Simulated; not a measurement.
# Fe2O2Cl2, r2SCAN: a self-consistent calculation at fixed positions

Program: an electronic-structure code (development build), plane waves with its own PAW datasets. The cell is strained, with displaced atoms. It was generated, and needn't be a real material.

## Input

Lengths are in Å, energies in eV and positions fractional. Keys for the starting density, mixing and convergence are left out.

```yaml
crystal:
  lattice:
    - [3.705632, -0.023287, 0.047913]
    - [-0.049369, 7.993157, 0.070716]
    - [0.042163, 0.029354, 3.276104]
  atoms:
    - { symbol: Fe, position: [0.010981, 0.048491, 0.50004], spin: 4.0 }
    - { symbol: Fe, position: [0.547215, 0.890433, 0.01232], spin: 4.0 }
    - { symbol: O, position: [0.997317, 0.90462, 0.965961], spin: 0.0 }
    - { symbol: O, position: [0.516228, 0.061265, 0.520735], spin: 0.0 }
    - { symbol: Cl, position: [0.027736, 0.29481, 0.006536], spin: 0.0 }
    - { symbol: Cl, position: [0.475183, 0.682835, 0.495541], spin: 0.0 }
kpoints:
  mp_grid: { grid: [5, 3, 6], shift: [0.5, 0.5, 0.5] }
magnetization:
  spin_polarized: true
scf:
  occupations: { method: fermi_dirac }
hamiltonian:
  pseudopotentials: { kind: paw }
  xc: r2scan
basis:
  ecutwfc: 500
```

## Result

- Free energy: -12277.0812 eV per cell, -2046.1802 eV per atom (its zero depends on the PAW datasets)
- Energy extrapolated to zero smearing: -12277.0462 eV per cell
- Valence electrons: 58
- k-points at the start of the run: 45
- Spin: collinear
- Total spin moment of the cell: about 9.1 μB

Electrons near each atom are the smooth valence density's integral over a sphere (radii in Å: Fe 1.40, O 0.95, Cl 1.28). The spheres may overlap, only waves up to 11 Å⁻¹ are summed, and the values aren't ionic charges. The spin moments are the program's own, from other spheres that don't overlap.

| Atom | Electrons | Spin moment, μB |
|---|---|---|
| Fe 1 | 16.21 | 3.40 |
| Fe 2 | 16.41 | 3.29 |
| O 3 | 5.92 | 0.36 |
| O 4 | 5.78 | 0.39 |
| Cl 5 | 6.14 | 0.23 |
| Cl 6 | 6.27 | 0.22 |

Long-wave Fourier components of the smooth valence density, as its integral over the cell times exp(-iG·r), in electrons:

| h k l | d, Å | Re | Im |
|---|---|---|---|
| 0 1 0 | 7.992 | 31.5 | 5.73 |
| 0 2 0 | 3.996 | 11.1 | 5.44 |
| 1 0 0 | 3.704 | 0.49 | 1.95 |
| 1 -1 0 | 3.377 | 5.01 | 16.6 |
| 1 1 0 | 3.345 | 0.16 | -10.8 |
| 0 0 1 | 3.275 | -0.10 | 0.42 |
| 0 1 1 | 3.050 | -1.91 | 8.72 |
| 0 1 -1 | 3.011 | -2.29 | 7.24 |
| 1 -2 0 | 2.734 | 8.12 | 6.69 |
| 1 2 0 | 2.700 | 1.47 | -4.50 |
| 0 3 0 | 2.664 | 7.04 | 2.24 |
| 0 2 1 | 2.556 | -7.92 | 26.2 |
| 0 2 -1 | 2.511 | -8.51 | 24.4 |
| 1 0 1 | 2.486 | -6.74 | 4.29 |

This state isn't known to be the ground state.
